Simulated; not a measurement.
# Br4Zn8N4, r2SCAN: a self-consistent calculation at fixed positions

Program: an electronic-structure code (development build), plane waves with its own PAW datasets. The cell is a known structure type with other elements put in, at an estimated volume, with no exact symmetry. It was generated, and needn't be a real material.

## Input

Lengths are in Å, energies in eV and positions fractional. Keys for the starting density, mixing and convergence are left out.

```yaml
crystal:
  lattice:
    - [6.23230172, -0.03410697, -0.06242891]
    - [-0.04193517, 7.53558351, -0.16259978]
    - [-0.06114468, -0.12952738, 6.07206868]
  atoms:
    - { symbol: Br, position: [0.450764, 0.391047, 0.387141] }
    - { symbol: Br, position: [0.580322, 0.628794, 0.861097] }
    - { symbol: Br, position: [0.082671, 0.876719, 0.891398] }
    - { symbol: Br, position: [0.91707, 0.091145, 0.370082] }
    - { symbol: Zn, position: [0.624163, 0.691698, 0.353286] }
    - { symbol: Zn, position: [0.354166, 0.33665, 0.832452] }
    - { symbol: Zn, position: [0.865776, 0.166978, 0.856721] }
    - { symbol: Zn, position: [0.143874, 0.815804, 0.358069] }
    - { symbol: Zn, position: [0.504488, 0.945203, 0.652065] }
    - { symbol: Zn, position: [0.517995, 0.020886, 0.176937] }
    - { symbol: Zn, position: [0.011831, 0.446123, 0.167279] }
    - { symbol: Zn, position: [0.968521, 0.548131, 0.689445] }
    - { symbol: "N", position: [0.434223, 0.873211, 0.372472] }
    - { symbol: "N", position: [0.558689, 0.135732, 0.890087] }
    - { symbol: "N", position: [0.044256, 0.379068, 0.883002] }
    - { symbol: "N", position: [0.930465, 0.629641, 0.381129] }
kpoints:
  mp_grid: { grid: [3, 3, 3], shift: [0.5, 0.5, 0.5] }
magnetization:
  spin_polarized: false
scf:
  occupations: { method: gaussian, width: 0.0462 }
  lower_state_search: "off"
hamiltonian:
  pseudopotentials: { kind: paw }
  xc: r2scan
basis:
  ecutwfc: 500
```

## Result

- Free energy: -39322.8501 eV per cell, -2457.6781 eV per atom (its zero depends on the PAW datasets)
- Energy extrapolated to zero smearing: -39322.8501 eV per cell
- Valence electrons: 144
- k-points at the start of the run: 14
- Spin: not polarised

Electrons near each atom are the smooth valence density's integral over a sphere (radii in Å: Br 1.40, Zn 1.40, N 1.02). The spheres may overlap, only waves up to 11 Å⁻¹ are summed, and the values aren't ionic charges.

| Atom | Electrons |
|---|---|
| Br 1 | 6.14 |
| Br 2 | 6.16 |
| Br 3 | 6.13 |
| Br 4 | 6.15 |
| Zn 5 | 11.78 |
| Zn 6 | 11.35 |
| Zn 7 | 11.55 |
| Zn 8 | 11.76 |
| Zn 9 | 11.71 |
| Zn 10 | 11.82 |
| Zn 11 | 11.77 |
| Zn 12 | 11.66 |
| N 13 | 5.26 |
| N 14 | 4.84 |
| N 15 | 5.06 |
| N 16 | 4.89 |

Long-wave Fourier components of the smooth valence density, as its integral over the cell times exp(-iG·r), in electrons:

| h k l | d, Å | Re | Im |
|---|---|---|---|
| 0 1 0 | 7.530 | 0.93 | 4.83 |
| 1 0 0 | 6.231 | -0.97 | 3.00 |
| 0 0 1 | 6.067 | -1.09 | 0.29 |
| 1 -1 0 | 4.828 | -25.1 | 4.87 |
| 0 1 -1 | 4.827 | -20.6 | -22.7 |
| 1 1 0 | 4.773 | -24.7 | -1.66 |
| 0 1 1 | 4.628 | 17.7 | -30.7 |
| 1 0 -1 | 4.392 | 5.94 | -1.76 |
| 1 0 1 | 4.303 | 4.22 | 1.67 |
| 1 1 -1 | 3.832 | 8.08 | 7.47 |
| 1 -1 1 | 3.800 | -5.91 | 11.9 |
| 0 2 0 | 3.765 | 10.5 | 5.21 |
| 1 -1 -1 | 3.756 | 2.95 | 5.47 |
| 1 1 1 | 3.675 | -8.18 | 6.32 |

This state isn't known to be the ground state.
